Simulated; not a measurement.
# P2S2Gd2, a composed functional: a self-consistent calculation at fixed positions

Program: an electronic-structure code (development build), plane waves with its own PAW datasets. The cell is a known structure type with other elements put in, then strained and with its atoms displaced. It was generated, and needn't be a real material.

## Input

Lengths are in Å, energies in eV and positions fractional. Keys for the starting density, mixing and convergence are left out.

```yaml
crystal:
  lattice:
    - [3.780903, -0.033771, -0.003929]
    - [-0.033771, 3.808167, 0.007993]
    - [-0.008224, 0.016731, 7.982654]
  atoms:
    - { symbol: P, position: [0.003626, 0.006838, 0.990417] }
    - { symbol: P, position: [0.498568, 0.498844, 0.015526] }
    - { symbol: S, position: [0.481306, 0.997384, 0.665598] }
    - { symbol: S, position: [0.985896, 0.507086, 0.350117] }
    - { symbol: Gd, position: [0.495495, 0.025206, 0.270564] }
    - { symbol: Gd, position: [0.011422, 0.519414, 0.73121] }
kpoints:
  mp_grid: { grid: [5, 5, 3], shift: [0.5, 0.5, 0.0] }
magnetization:
  spin_polarized: false
scf:
  occupations: { method: fermi_dirac, width: 0.0495 }
  lower_state_search: standard
hamiltonian:
  pseudopotentials: { kind: paw }
  xc: { exchange: r2scan, correlation: pbe }
total_charge: -2
basis:
  ecutwfc: 500
```

## Result

- Free energy: -21989.7112 eV per cell, -3664.9519 eV per atom (its zero depends on the PAW datasets)
- Energy extrapolated to zero smearing: -21989.6803 eV per cell
- Valence electrons: 60
- k-points at the start of the run: 38
- Spin: not polarised

Electrons near each atom are the smooth valence density's integral over a sphere (radii in Å: P 1.39, S 1.32, Gd 1.40). The spheres may overlap, only waves up to 11 Å⁻¹ are summed, and the values aren't ionic charges.

| Atom | Electrons |
|---|---|
| P 1 | 4.72 |
| P 2 | 4.73 |
| S 3 | 5.69 |
| S 4 | 5.67 |
| Gd 5 | 16.18 |
| Gd 6 | 16.19 |

Long-wave Fourier components of the smooth valence density, as its integral over the cell times exp(-iG·r), in electrons:

| h k l | d, Å | Re | Im |
|---|---|---|---|
| 0 0 1 | 7.983 | -1.21 | 0.15 |
| 0 0 2 | 3.991 | -22.6 | 0.36 |
| 0 1 0 | 3.808 | -0.07 | -0.36 |
| 1 0 0 | 3.780 | -0.02 | -1.45 |
| 0 1 1 | 3.442 | -3.05 | -17.4 |
| 0 1 -1 | 3.431 | 3.36 | 17.0 |
| 1 0 -1 | 3.419 | -1.22 | -18.0 |
| 1 0 1 | 3.414 | 0.94 | 18.2 |
| 0 1 2 | 2.761 | 0.31 | 1.08 |
| 0 1 -2 | 2.749 | -0.92 | -0.66 |
| 1 0 -2 | 2.748 | 0.94 | 1.00 |
| 1 0 2 | 2.742 | -0.14 | 0.95 |
| 1 -1 0 | 2.707 | -20.7 | -2.78 |
| 0 0 3 | 2.661 | 13.2 | -0.86 |

This state isn't known to be the ground state.
